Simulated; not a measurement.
# Nb2Cr4, r2SCAN: a self-consistent calculation at fixed positions

Program: an electronic-structure code (development build), plane waves with its own PAW datasets. The cell matches entry 1524739 of the Crystallography Open Database, at 0.990 times its volume per atom.

## Input

Lengths are in Å, energies in eV and positions fractional. Keys for the starting density, mixing and convergence are left out.

```yaml
crystal:
  lattice:
    - [0.0, 3.475491, 3.475491]
    - [3.475491, 0.0, 3.475491]
    - [3.475491, 3.475491, 0.0]
  atoms:
    - { symbol: Nb, position: [0.0, 0.0, 0.0] }
    - { symbol: Nb, position: [0.25, 0.25, 0.25] }
    - { symbol: Cr, position: [0.625, 0.625, 0.625] }
    - { symbol: Cr, position: [0.125, 0.625, 0.625] }
    - { symbol: Cr, position: [0.625, 0.625, 0.125] }
    - { symbol: Cr, position: [0.625, 0.125, 0.625] }
kpoints:
  mp_grid: { grid: [5, 5, 5], shift: [0.0, 0.0, 0.0] }
magnetization:
  spin_polarized: true
  magnetic_field: 2.99
scf:
  occupations: { method: fermi_dirac }
hamiltonian:
  pseudopotentials: { kind: paw }
  xc: r2scan
basis:
  ecutwfc: 500
```

## Result

- Free energy: -22657.3010 eV per cell, -3776.2168 eV per atom (its zero depends on the PAW datasets)
- Energy extrapolated to zero smearing: -22657.2107 eV per cell
- Valence electrons: 82
- k-points at the start of the run: 10
- Spin: collinear, with every site's spin moment under 0.01 μB

Electrons near each atom are the smooth valence density's integral over a sphere (radii in Å: Nb 1.40, Cr 1.40). The spheres may overlap, only waves up to 11 Å⁻¹ are summed, and the values aren't ionic charges.

| Atom | Electrons |
|---|---|
| Nb 1 | 11.33 |
| Nb 2 | 11.33 |
| Cr 3 | 13.94 |
| Cr 4 | 13.94 |
| Cr 5 | 13.94 |
| Cr 6 | 13.94 |

Long-wave Fourier components of the smooth valence density, as its integral over the cell times exp(-iG·r), in electrons:

| h k l | d, Å | Re | Im |
|---|---|---|---|
| 0 0 1 | 4.013 | -6.80 | 6.80 |
| 0 1 0 | 4.013 | -6.80 | 6.80 |
| 1 0 0 | 4.013 | -6.80 | 6.80 |
| 1 1 1 | 4.013 | -6.80 | -6.80 |
| 0 1 -1 | 2.458 | 10.4 | 0.00 |
| 1 0 -1 | 2.458 | 10.4 | 0.00 |
| 1 1 2 | 2.458 | 10.4 | 0.00 |
| 1 2 1 | 2.458 | 10.4 | 0.00 |
| 1 -1 0 | 2.458 | 10.4 | 0.00 |
| 2 1 1 | 2.458 | 10.4 | 0.00 |
| 0 1 2 | 2.096 | 13.7 | 13.7 |
| 0 2 1 | 2.096 | 13.7 | 13.7 |
| 1 0 2 | 2.096 | 13.7 | 13.7 |
| 1 1 -1 | 2.096 | 13.7 | -13.7 |

This state isn't known to be the ground state.
